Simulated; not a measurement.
# Se4In2Zn, r2SCAN: a self-consistent calculation at fixed positions

Program: an electronic-structure code (development build), plane waves with its own PAW datasets. The cell is a slab in vacuum. It was generated, and needn't be a real material.

## Input

Lengths are in Å, energies in eV and positions fractional. Keys for the starting density, mixing and convergence are left out.

```yaml
crystal:
  lattice:
    - [5.744799, 0.0, 0.0]
    - [-0.077568, -5.950459, 0.0]
    - [0.0, 0.0, 21.6904663]
  atoms:
    - { symbol: Se, position: [0.456886, 0.038648, 0.39187724] }
    - { symbol: Se, position: [0.427044, 0.556561, 0.54283499] }
    - { symbol: Se, position: [0.936245, 0.588249, 0.40317157] }
    - { symbol: Se, position: [8.0e-05, 0.077969, 0.54078995] }
    - { symbol: In, position: [0.71466, 0.825029, 0.60812276] }
    - { symbol: Zn, position: [0.193071, 0.836472, 0.46722713] }
    - { symbol: In, position: [0.714564, 0.315573, 0.47691286] }
kpoints:
  mp_grid: { grid: [3, 3, 1], shift: [0.0, 0.0, 0.0] }
magnetization:
  spin_polarized: false
scf:
  occupations: { method: fermi_dirac }
hamiltonian:
  pseudopotentials: { kind: paw }
  xc: r2scan
efield:
  axis: 3
  dipole_correction: true
  amplitude: -0.084
basis:
  ecutwfc: 500
```

## Result

- Free energy: -36463.0012 eV per cell, -5209.0002 eV per atom (its zero depends on the PAW datasets)
- Energy extrapolated to zero smearing: -36462.9034 eV per cell
- Valence electrons: 102
- k-points at the start of the run: 5
- Spin: not polarised

Electrons near each atom are the smooth valence density's integral over a sphere (radii in Å: Se 1.40, In 1.40, Zn 1.40). The spheres may overlap, only waves up to 11 Å⁻¹ are summed, and the values aren't ionic charges.

| Atom | Electrons |
|---|---|
| Se 1 | 14.74 |
| Se 2 | 14.98 |
| Se 3 | 14.85 |
| Se 4 | 15.07 |
| In 5 | 11.31 |
| Zn 6 | 11.18 |
| In 7 | 11.39 |

Long-wave Fourier components of the smooth valence density, as the integral over the cell of the density times exp(-iG·r), in electrons:

| h k l | d, Å | Re | Im |
|---|---|---|---|
| 0 0 1 | 21.691 | -90.3 | -7.08 |
| 0 0 2 | 10.845 | 60.3 | 10.3 |
| 0 0 3 | 7.230 | -24.8 | -7.51 |
| 0 1 0 | 5.950 | 6.99 | 11.2 |
| 1 0 0 | 5.744 | -0.20 | 6.53 |
| 0 1 1 | 5.738 | -8.05 | -7.92 |
| 0 1 -1 | 5.738 | -1.88 | -8.83 |
| 1 0 1 | 5.553 | -5.55 | -4.84 |
| 1 0 -1 | 5.553 | 3.61 | -3.69 |
| 0 0 4 | 5.423 | -3.12 | -0.32 |
| 0 1 2 | 5.217 | 4.05 | 0.37 |
| 0 1 -2 | 5.217 | -3.74 | 2.16 |
| 1 0 2 | 5.076 | 9.83 | 0.27 |
| 1 0 -2 | 5.076 | -2.56 | -2.77 |

This state isn't known to be the ground state.
